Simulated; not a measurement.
# Ni2SrSb2, PBE with spin-orbit coupling: a self-consistent calculation at fixed positions

Program: an electronic-structure code (development build), plane waves with its own PAW datasets. The cell is strained, with displaced atoms. It was generated, and needn't be a real material.

## Input

Lengths are in Å, energies in eV and positions fractional. Keys for the starting density, mixing and convergence are left out.

```yaml
crystal:
  lattice:
    - [0.043481, 4.587638, 0.128504]
    - [4.36987, 0.043481, -0.031558]
    - [2.244799, 2.160322, -5.581643]
  atoms:
    - { symbol: Ni, position: [0.775461, 0.251445, 0.509506], spin: 2, spin_axis: [0.22317, 0.16232, 0.96117] }
    - { symbol: Ni, position: [0.250995, 0.740835, 0.491797], spin: 2, spin_axis: [0.22317, 0.16232, 0.96117] }
    - { symbol: Sr, position: [0.994459, 0.980388, 0.008895] }
    - { symbol: Sb, position: [0.379287, 0.381624, 0.244465] }
    - { symbol: Sb, position: [0.647907, 0.634165, 0.76061] }
kpoints:
  mp_grid: { grid: [4, 5, 3], shift: [0.0, 0.5, 0.5] }
magnetization:
  noncollinear: true
  spin_orbit: true
scf:
  occupations: { method: cold, width: 0.017 }
hamiltonian:
  pseudopotentials: { kind: paw_fr }
  xc: pbe
basis:
  ecutwfc: 420
```

## Result

- Free energy: -28200.5576 eV per cell, -5640.1115 eV per atom (its zero depends on the PAW datasets)
- Energy extrapolated to zero smearing: -28200.5576 eV per cell
- Valence electrons: 76
- k-points at the start of the run: 60
- Spin: spinor wavefunctions, with every site's spin moment under 0.01 μB

Electrons near each atom are the smooth valence density's integral over a sphere (radii in Å: Ni 1.38, Sr 1.40, Sb 1.40). The spheres may overlap, only waves up to 11 Å⁻¹ are summed, and the values aren't ionic charges.

| Atom | Electrons |
|---|---|
| Ni 1 | 17.44 |
| Ni 2 | 17.44 |
| Sr 3 | 8.05 |
| Sb 4 | 13.26 |
| Sb 5 | 13.25 |

Long-wave Fourier components of the smooth valence density, as the integral over the cell of the density times exp(-iG·r), in electrons:

| h k l | d, Å | Re | Im |
|---|---|---|---|
| 0 0 1 | 5.623 | -24.1 | -0.31 |
| 1 0 0 | 4.328 | -6.08 | 1.32 |
| 1 0 1 | 4.163 | -15.0 | 1.98 |
| 0 1 1 | 4.093 | -7.41 | 1.56 |
| 0 1 0 | 4.052 | -10.2 | 1.50 |
| 1 1 1 | 3.194 | -4.42 | -0.55 |
| 1 -1 0 | 3.131 | -4.53 | 1.91 |
| 1 0 -1 | 2.984 | 16.6 | -0.41 |
| 0 1 2 | 2.866 | 11.1 | -0.88 |
| 1 0 2 | 2.825 | 18.9 | -1.93 |
| 0 1 -1 | 2.824 | 14.9 | 0.36 |
| 0 0 2 | 2.812 | 13.6 | -0.15 |
| 1 1 0 | 2.811 | 29.3 | -0.72 |
| 1 -1 -1 | 2.794 | 30.4 | -2.86 |

This state isn't known to be the ground state.
